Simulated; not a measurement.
# Sb2Te2Se, r2SCAN: a self-consistent calculation at fixed positions

Program: an electronic-structure code (development build), plane waves with its own PAW datasets. The cell is a known structure type with other elements put in, then strained and with its atoms displaced. It was generated, and needn't be a real material.

## Input

Lengths are in Å, energies in eV and positions fractional. Keys for the starting density, mixing and convergence are left out.

```yaml
crystal:
  lattice:
    - [4.352408, 0.077357, -0.091689]
    - [-2.109211, 3.850487, -0.027441]
    - [-2.367996, 1.060089, 9.994655]
  atoms:
    - { symbol: Sb, position: [0.122581, 0.914269, 0.294115] }
    - { symbol: Sb, position: [0.975943, 0.057553, 0.685217] }
    - { symbol: Te, position: [0.768491, 0.282253, 0.12654] }
    - { symbol: Te, position: [0.254733, 0.726545, 0.835632] }
    - { symbol: Se, position: [0.484825, 0.439723, 0.515469] }
kpoints:
  mp_grid: { grid: [5, 5, 2], shift: [0.0, 0.5, 0.0] }
magnetization:
  spin_polarized: false
scf:
  occupations: { method: fermi_dirac }
  lower_state_search: "off"
hamiltonian:
  pseudopotentials: { kind: paw }
  xc: r2scan
basis:
  ecutwfc: 500
```

## Result

- Free energy: -32465.3063 eV per cell, -6493.0613 eV per atom (its zero depends on the PAW datasets)
- Energy extrapolated to zero smearing: -32465.2877 eV per cell
- Valence electrons: 78
- k-points at the start of the run: 26
- Spin: not polarised

Electrons near each atom are the smooth valence density's integral over a sphere (radii in Å: Sb 1.40, Te 1.40, Se 1.40). The spheres may overlap, only waves up to 11 Å⁻¹ are summed, and the values aren't ionic charges.

| Atom | Electrons |
|---|---|
| Sb 1 | 12.82 |
| Sb 2 | 13.07 |
| Te 3 | 14.01 |
| Te 4 | 14.25 |
| Se 5 | 14.86 |

Long-wave Fourier components of the smooth valence density, as the integral over the cell of the density times exp(-iG·r), in electrons:

| h k l | d, Å | Re | Im |
|---|---|---|---|
| 0 0 1 | 9.961 | -6.46 | 3.11 |
| 0 0 2 | 4.981 | -11.1 | -6.52 |
| 0 1 0 | 3.872 | 3.27 | -2.82 |
| 1 0 0 | 3.792 | 6.30 | -6.92 |
| 1 0 -1 | 3.779 | -2.25 | 4.70 |
| 0 1 1 | 3.726 | -5.48 | 2.05 |
| 1 -1 -1 | 3.720 | -13.0 | -0.84 |
| 1 -1 0 | 3.614 | 1.37 | -7.16 |
| 0 1 -1 | 3.501 | 10.7 | 3.06 |
| 1 -1 -2 | 3.369 | 2.96 | 6.24 |
| 1 0 1 | 3.348 | 15.0 | 4.09 |
| 1 0 -2 | 3.321 | -46.9 | 10.6 |
| 0 0 3 | 3.320 | -12.8 | -0.06 |
| 0 1 2 | 3.203 | -46.3 | -9.77 |

This state isn't known to be the ground state.
